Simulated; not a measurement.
# Cr4V2Si4, a composed functional: a self-consistent calculation at fixed positions

Program: an electronic-structure code (development build), plane waves with its own PAW datasets. The cell is a known structure type with other elements put in, at an estimated volume. It was generated, and needn't be a real material.

## Input

Lengths are in Å, energies in eV and positions fractional. Keys for the starting density, mixing and convergence are left out.

```yaml
crystal:
  lattice:
    - [3.157799, 0.0, 0.0]
    - [1.5789, -5.136126, 0.0]
    - [0.0, 0.0, -7.744021]
  atoms:
    - { symbol: Cr, position: [0.142, 0.716, 0.931] }
    - { symbol: Cr, position: [0.858, 0.284, 0.431] }
    - { symbol: Cr, position: [0.858, 0.284, 0.069] }
    - { symbol: Cr, position: [0.142, 0.716, 0.569] }
    - { symbol: V, position: [0.406, 0.188, 0.75] }
    - { symbol: V, position: [0.594, 0.812, 0.25] }
    - { symbol: Si, position: [0.755, 0.49, 0.75] }
    - { symbol: Si, position: [0.245, 0.51, 0.25] }
    - { symbol: Si, position: [0.5, 0.0, 0.0] }
    - { symbol: Si, position: [0.5, 0.0, 0.5] }
kpoints:
  mp_grid: { grid: [4, 2, 2], shift: [0, 0, 0] }
magnetization:
  spin_polarized: false
scf:
  occupations: { method: gaussian, width: 0.1595 }
hamiltonian:
  pseudopotentials: { kind: paw }
  xc:
    exchange: pbe
    correlation: pbe
    exx: { coeff: 0.447, omega: 0.323 }
basis:
  ecutwfc: 420
```

## Result

The hybrid ran on the mesh above. Its free energy and density were then corrected to a 6×4×3 mesh, by adding the change that a PBE run showed between the two meshes.

- Free energy: -21860.9335 eV per cell, -2186.0933 eV per atom (its zero depends on the PAW datasets)
- Valence electrons: 98
- k-points at the start of the run: 12
- Spin: not polarised

Electrons near each atom are the smooth valence density's integral over a sphere (radii in Å: Cr 1.40, V 1.40, Si 1.40). The spheres may overlap, only waves up to 11 Å⁻¹ are summed, and the values aren't ionic charges.

| Atom | Electrons |
|---|---|
| Cr 1 | 13.80 |
| Cr 2 | 13.80 |
| Cr 3 | 13.80 |
| Cr 4 | 13.80 |
| V 5 | 12.94 |
| V 6 | 12.94 |
| Si 7 | 4.20 |
| Si 8 | 4.20 |
| Si 9 | 4.75 |
| Si 10 | 4.75 |

Long-wave Fourier components of the smooth valence density, as its integral over the cell times exp(-iG·r), in electrons:

| h k l | d, Å | Re | Im |
|---|---|---|---|
| 0 1 0 | 5.136 | -1.75 | 0.00 |
| 0 1 1 | 4.280 | 0.84 | 0.00 |
| 0 1 -1 | 4.280 | -0.84 | 0.00 |
| 0 0 2 | 3.872 | 8.43 | 0.00 |
| 0 1 2 | 3.092 | -6.85 | 0.00 |
| 0 1 -2 | 3.092 | -6.85 | 0.00 |
| 1 0 0 | 3.018 | 7.52 | 0.00 |
| 1 1 0 | 3.018 | 7.55 | 0.00 |
| 1 0 1 | 2.812 | 18.8 | 0.00 |
| 1 0 -1 | 2.812 | -18.8 | 0.00 |
| 1 1 1 | 2.812 | -18.8 | 0.00 |
| 1 1 -1 | 2.812 | 18.8 | 0.00 |
| 0 2 0 | 2.568 | -38.3 | 0.00 |
| 0 2 1 | 2.438 | 15.1 | 0.00 |

This state isn't known to be the ground state.
